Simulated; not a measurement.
# W4Pb2Zn10, PBE: a self-consistent calculation at fixed positions

Program: an electronic-structure code (development build), plane waves with its own PAW datasets. The cell is a known structure type with other elements put in, at an estimated volume. It was generated, and needn't be a real material.

## Input

Lengths are in Å, energies in eV and positions fractional. Keys for the starting density, mixing and convergence are left out.

```yaml
crystal:
  lattice:
    - [4.160723, 0.0, 0.0]
    - [2.080361, -7.720011, 0.0]
    - [0.0, 0.0, -8.442193]
  atoms:
    - { symbol: W, position: [0.79491, 0.41018, 0.75] }
    - { symbol: W, position: [0.20509, 0.58982, 0.25] }
    - { symbol: W, position: [0.0, 0.0, 0.0] }
    - { symbol: W, position: [0.0, 0.0, 0.5] }
    - { symbol: Pb, position: [0.44513, 0.10974, 0.75] }
    - { symbol: Pb, position: [0.55487, 0.89026, 0.25] }
    - { symbol: Zn, position: [0.18485, 0.6303, 0.89097] }
    - { symbol: Zn, position: [0.81515, 0.3697, 0.39097] }
    - { symbol: Zn, position: [0.81515, 0.3697, 0.10903] }
    - { symbol: Zn, position: [0.18485, 0.6303, 0.60903] }
    - { symbol: Zn, position: [0.34224, 0.31552, 0.98537] }
    - { symbol: Zn, position: [0.65776, 0.68448, 0.48537] }
    - { symbol: Zn, position: [0.65776, 0.68448, 0.01463] }
    - { symbol: Zn, position: [0.34224, 0.31552, 0.51463] }
    - { symbol: Zn, position: [0.60612, 0.78776, 0.75] }
    - { symbol: Zn, position: [0.39388, 0.21224, 0.25] }
kpoints:
  mp_grid: { grid: [5, 3, 2], shift: [0.0, 0.5, 0.0] }
magnetization:
  spin_polarized: false
scf:
  occupations: { method: cold, width: 0.0954 }
  lower_state_search: "off"
hamiltonian:
  pseudopotentials: { kind: paw }
  xc: pbe
basis:
  ecutwfc: 420
```

## Result

- Free energy: -98528.8361 eV per cell, -6158.0523 eV per atom (its zero depends on the PAW datasets)
- Energy extrapolated to zero smearing: -98528.8334 eV per cell
- Valence electrons: 204
- k-points at the start of the run: 16
- Spin: not polarised

Electrons near each atom are the smooth valence density's integral over a sphere (radii in Å: W 1.40, Pb 1.40, Zn 1.40). The spheres may overlap, only waves up to 11 Å⁻¹ are summed, and the values aren't ionic charges.

| Atom | Electrons |
|---|---|
| W 1 | 12.07 |
| W 2 | 12.07 |
| W 3 | 11.93 |
| W 4 | 11.93 |
| Pb 5 | 12.34 |
| Pb 6 | 12.34 |
| Zn 7 | 11.60 |
| Zn 8 | 11.60 |
| Zn 9 | 11.60 |
| Zn 10 | 11.60 |
| Zn 11 | 11.64 |
| Zn 12 | 11.64 |
| Zn 13 | 11.64 |
| Zn 14 | 11.64 |
| Zn 15 | 11.57 |
| Zn 16 | 11.57 |

Long-wave Fourier components of the smooth valence density, as its integral over the cell times exp(-iG·r), in electrons:

| h k l | d, Å | Re | Im |
|---|---|---|---|
| 0 1 0 | 7.720 | -20.3 | 0.00 |
| 0 1 1 | 5.697 | -10.1 | 0.00 |
| 0 1 -1 | 5.697 | 10.1 | 0.00 |
| 0 0 2 | 4.221 | 7.13 | 0.00 |
| 1 0 0 | 4.017 | -14.6 | 0.00 |
| 1 1 0 | 4.017 | -14.6 | 0.00 |
| 0 2 0 | 3.860 | -15.3 | 0.00 |
| 0 1 2 | 3.704 | -5.15 | 0.00 |
| 0 1 -2 | 3.704 | -5.15 | 0.00 |
| 1 0 1 | 3.628 | 1.96 | 0.00 |
| 1 0 -1 | 3.628 | -1.96 | 0.00 |
| 1 1 1 | 3.628 | -1.96 | 0.00 |
| 1 1 -1 | 3.628 | 1.96 | 0.00 |
| 0 2 1 | 3.510 | 13.8 | 0.00 |

This state isn't known to be the ground state.
